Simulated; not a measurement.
# Ti4O12Ca4, PBE +U: a self-consistent calculation at fixed positions

Program: an electronic-structure code (development build), plane waves with its own PAW datasets. The cell is a crystal's, with a point defect. It was generated, and needn't be a real material.

## Input

Lengths are in Å, energies in eV and positions fractional. Keys for the starting density, mixing and convergence are left out.

```yaml
crystal:
  lattice:
    - [3.9043081, 3.9043081, 0.0]
    - [-3.9043081, 3.9043081, 0.0]
    - [0.0, 0.0, 7.80861619]
  atoms:
    - { symbol: Ti, position: [0.0, 0.0, 0.0] }
    - { symbol: Ti, position: [0.0, 0.0, 0.5] }
    - { symbol: Ti, position: [0.5, 0.5, 0.009014227] }
    - { symbol: Ti, position: [0.5, 0.5, 0.490985773] }
    - { symbol: O, position: [0.25, 0.75, 0.0] }
    - { symbol: O, position: [0.25, 0.75, 0.5] }
    - { symbol: O, position: [0.75, 0.25, 0.0] }
    - { symbol: O, position: [0.75, 0.25, 0.5] }
    - { symbol: O, position: [0.25, 0.25, 0.0] }
    - { symbol: O, position: [0.25, 0.25, 0.5] }
    - { symbol: O, position: [0.75, 0.75, 0.0] }
    - { symbol: O, position: [0.75, 0.75, 0.5] }
    - { symbol: O, position: [0.0, 0.0, 0.25] }
    - { symbol: O, position: [0.0, 0.0, 0.75] }
    - { symbol: O, position: [0.5, 0.5, 0.25] }
    - { symbol: O, position: [0.5, 0.5, 0.75], spin: 1.0 }
    - { symbol: Ca, position: [0.5, 0.0, 0.25] }
    - { symbol: Ca, position: [0.5, 0.0, 0.75] }
    - { symbol: Ca, position: [0.0, 0.5, 0.25] }
    - { symbol: Ca, position: [0.0, 0.5, 0.75] }
kpoints:
  mp_grid: { grid: [3, 3, 3], shift: [0.5, 0.5, 0.0] }
magnetization:
  spin_polarized: true
scf:
  occupations: { method: fermi_dirac, width: 0.0142 }
hamiltonian:
  pseudopotentials: { kind: paw }
  xc: pbe
  hubbard:
    projectors: all-electron-ortho-atomic
    sites: [{ species: O, l: p, u_eff: 5.71 }]
basis:
  ecutwfc: 420
total_charge: 1
```

## Result

- Free energy: -24089.8459 eV per cell, -1204.4923 eV per atom (its zero depends on the PAW datasets)
- Energy extrapolated to zero smearing: -24089.8459 eV per cell
- Valence electrons: 159
- k-points at the start of the run: 14 (the crystal's symmetry wasn't imposed)
- Spin: collinear
- Total spin moment of the cell: about 1.0 μB

Electrons near each atom are the smooth valence density's integral over a sphere (radii in Å: Ti 1.40, O 0.95, Ca 1.40). The spheres may overlap, only waves up to 11 Å⁻¹ are summed, and the values aren't ionic charges. The spin moments are the program's own, from other spheres that don't overlap.

| Atom | Electrons | Spin moment, μB |
|---|---|---|
| Ti 1 | 11.87 | -0.01 |
| Ti 2 | 11.87 | -0.01 |
| Ti 3 | 11.92 | -0.02 |
| Ti 4 | 11.92 | -0.02 |
| O 5 | 5.78 | 0.00 |
| O 6 | 5.78 | 0.00 |
| O 7 | 5.78 | 0.00 |
| O 8 | 5.78 | 0.00 |
| O 9 | 5.77 | 0.06 |
| O 10 | 5.77 | 0.06 |
| O 11 | 5.77 | 0.06 |
| O 12 | 5.77 | 0.06 |
| O 13 | 5.78 | 0.02 |
| O 14 | 5.78 | 0.01 |
| O 15 | 5.82 | -0.01 |
| O 16 | 5.56 | 0.72 |
| Ca 17 | 8.26 | 0.00 |
| Ca 18 | 8.26 | 0.00 |
| Ca 19 | 8.26 | 0.00 |
| Ca 20 | 8.26 | 0.00 |

Long-wave Fourier components of the smooth valence density, as its integral over the cell times exp(-iG·r), in electrons:

| h k l | d, Å | Re | Im |
|---|---|---|---|
| 0 0 1 | 7.809 | 0.00 | -1.36 |
| 0 1 0 | 5.521 | 0.22 | 0.00 |
| 1 0 0 | 5.521 | 0.22 | 0.00 |
| 0 1 1 | 4.508 | 0.00 | 1.23 |
| 0 1 -1 | 4.508 | 0.00 | -1.23 |
| 1 0 1 | 4.508 | 0.00 | 1.23 |
| 1 0 -1 | 4.508 | 0.00 | -1.23 |
| 1 1 0 | 3.904 | 27.5 | 0.00 |
| 1 -1 0 | 3.904 | 27.2 | 0.00 |
| 0 0 2 | 3.904 | 27.8 | 0.00 |
| 1 1 1 | 3.492 | 0.00 | -1.00 |
| 1 1 -1 | 3.492 | 0.00 | 1.00 |
| 1 -1 1 | 3.492 | 0.00 | -1.12 |
| 1 -1 -1 | 3.492 | 0.00 | 1.12 |

This state isn't known to be the ground state.
